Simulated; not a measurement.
# SrSb2O6, PBE: a self-consistent calculation at fixed positions

Program: an electronic-structure code (development build), plane waves with its own PAW datasets. The cell is strained, with displaced atoms. It was generated, and needn't be a real material.

## Input

Lengths are in Å, energies in eV and positions fractional. Keys for the starting density, mixing and convergence are left out.

```yaml
crystal:
  lattice:
    - [2.665863, 4.532351, 0.10161]
    - [-2.604691, 4.497033, 0.015966]
    - [0.087163, 0.069086, 5.265559]
  atoms:
    - { symbol: Sr, position: [0.036698, 0.985209, 0.014891] }
    - { symbol: Sb, position: [0.355445, 0.342114, 0.471425] }
    - { symbol: Sb, position: [0.687532, 0.63233, 0.514464] }
    - { symbol: O, position: [0.34624, 0.670332, 0.291334] }
    - { symbol: O, position: [0.983788, 0.385805, 0.348348] }
    - { symbol: O, position: [0.610899, 0.021018, 0.318181] }
    - { symbol: O, position: [0.98816, 0.634892, 0.709304] }
    - { symbol: O, position: [0.647509, 0.388724, 0.683564] }
    - { symbol: O, position: [0.363124, 0.02264, 0.702776] }
kpoints:
  mp_grid: { grid: [4, 4, 4], shift: [0.0, 0.0, 0.0] }
magnetization:
  spin_polarized: false
scf:
  occupations: { method: gaussian, width: 0.0974 }
  lower_state_search: "off"
hamiltonian:
  pseudopotentials: { kind: paw }
  xc: pbe
basis:
  ecutwfc: 420
```

## Result

- Free energy: -19913.5945 eV per cell, -2212.6216 eV per atom (its zero depends on the PAW datasets)
- Energy extrapolated to zero smearing: -19913.5945 eV per cell
- Valence electrons: 76
- k-points at the start of the run: 36
- Spin: not polarised

Electrons near each atom are the smooth valence density's integral over a sphere (radii in Å: Sr 1.40, Sb 1.40, O 0.95). The spheres may overlap, only waves up to 11 Å⁻¹ are summed, and the values aren't ionic charges.

| Atom | Electrons |
|---|---|
| Sr 1 | 8.11 |
| Sb 2 | 14.41 |
| Sb 3 | 15.45 |
| O 4 | 5.79 |
| O 5 | 6.05 |
| O 6 | 5.93 |
| O 7 | 5.77 |
| O 8 | 6.05 |
| O 9 | 5.73 |

Long-wave Fourier components of the smooth valence density, as its integral over the cell times exp(-iG·r), in electrons:

| h k l | d, Å | Re | Im |
|---|---|---|---|
| 0 0 1 | 5.262 | -28.6 | -0.78 |
| 1 0 0 | 4.575 | -7.80 | 0.16 |
| 0 1 0 | 4.525 | -10.5 | -0.17 |
| 1 1 0 | 4.513 | -6.40 | -1.99 |
| 1 0 1 | 3.526 | 12.0 | -2.47 |
| 1 1 1 | 3.470 | 17.6 | -1.66 |
| 0 1 -1 | 3.457 | 19.8 | 4.13 |
| 0 1 1 | 3.406 | 17.3 | 1.69 |
| 1 0 -1 | 3.384 | 18.0 | -5.05 |
| 1 1 -1 | 3.383 | 11.3 | 2.09 |
| 1 -1 0 | 2.634 | 5.21 | -7.18 |
| 0 0 2 | 2.631 | 1.65 | 2.28 |
| 2 1 0 | 2.627 | 8.99 | -4.38 |
| 1 2 0 | 2.598 | 7.68 | 3.33 |

This state isn't known to be the ground state.
